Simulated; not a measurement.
# Ag5Be7, r2SCAN: a self-consistent calculation at fixed positions

Program: an electronic-structure code (development build), plane waves with its own PAW datasets. The cell is a crystal's, with a point defect. It was generated, and needn't be a real material.

## Input

Lengths are in Å, energies in eV and positions fractional. Keys for the starting density, mixing and convergence are left out.

```yaml
crystal:
  lattice:
    - [-3.540382, 6.608423, 3.202245]
    - [3.236296, -0.035255, 2.968669]
    - [3.270495, 3.203995, -0.069454]
  atoms:
    - { symbol: Ag, position: [0.991236, 0.028231, 0.00801] }
    - { symbol: Ag, position: [0.49731, 0.488831, 0.991696] }
    - { symbol: Ag, position: [0.127978, 0.419741, 0.248565] }
    - { symbol: Ag, position: [0.589778, 0.882024, 0.283913] }
    - { symbol: Ag, position: [0.316831, 0.965352, 0.634573] }
    - { symbol: Be, position: [0.828735, 0.402884, 0.689861] }
    - { symbol: Be, position: [0.062063, 0.685842, 0.651566] }
    - { symbol: Be, position: [0.588661, 0.172203, 0.618891] }
    - { symbol: Be, position: [0.3574, 0.993709, 0.066366] }
    - { symbol: Be, position: [0.795001, 0.415147, 0.126518] }
    - { symbol: Be, position: [0.305307, 0.429466, 0.665585] }
    - { symbol: Be, position: [0.786941, 0.915058, 0.660014] }
kpoints:
  mp_grid: { grid: [3, 5, 5], shift: [0.0, 0.0, 0.0] }
magnetization:
  spin_polarized: false
scf:
  occupations: { method: fermi_dirac }
  lower_state_search: "off"
hamiltonian:
  pseudopotentials: { kind: paw }
  xc: r2scan
basis:
  ecutwfc: 500
```

## Result

- Free energy: -38668.8944 eV per cell, -3222.4079 eV per atom (its zero depends on the PAW datasets)
- Energy extrapolated to zero smearing: -38668.8496 eV per cell
- Valence electrons: 109
- k-points at the start of the run: 38
- Spin: not polarised

Electrons near each atom are the smooth valence density's integral over a sphere (radii in Å: Ag 1.40, Be 1.31). The spheres may overlap, only waves up to 11 Å⁻¹ are summed, and the values aren't ionic charges.

| Atom | Electrons |
|---|---|
| Ag 1 | 18.31 |
| Ag 2 | 18.56 |
| Ag 3 | 18.33 |
| Ag 4 | 18.50 |
| Ag 5 | 18.87 |
| Be 6 | 2.20 |
| Be 7 | 2.09 |
| Be 8 | 2.33 |
| Be 9 | 2.57 |
| Be 10 | 2.17 |
| Be 11 | 2.45 |
| Be 12 | 2.11 |

Long-wave Fourier components of the smooth valence density, as its integral over the cell times exp(-iG·r), in electrons:

| h k l | d, Å | Re | Im |
|---|---|---|---|
| 1 0 0 | 7.685 | -9.75 | -16.7 |
| 1 0 1 | 3.885 | 12.9 | 3.61 |
| 0 1 1 | 3.873 | -11.5 | 2.98 |
| 2 0 0 | 3.842 | 23.0 | -13.0 |
| 0 0 1 | 3.719 | 15.3 | -14.8 |
| 0 1 0 | 3.678 | 11.2 | 1.37 |
| 1 -1 0 | 3.657 | 9.92 | 17.1 |
| 1 1 1 | 3.611 | 41.8 | 31.2 |
| 1 -1 -1 | 3.324 | -1.30 | 5.18 |
| 2 0 1 | 3.261 | -1.44 | -13.1 |
| 1 1 0 | 3.058 | -2.38 | -10.7 |
| 2 -1 0 | 3.022 | -3.81 | 13.0 |
| 1 0 -1 | 2.985 | -0.34 | 9.34 |
| 2 1 1 | 2.880 | 6.05 | -19.2 |

This state isn't known to be the ground state.
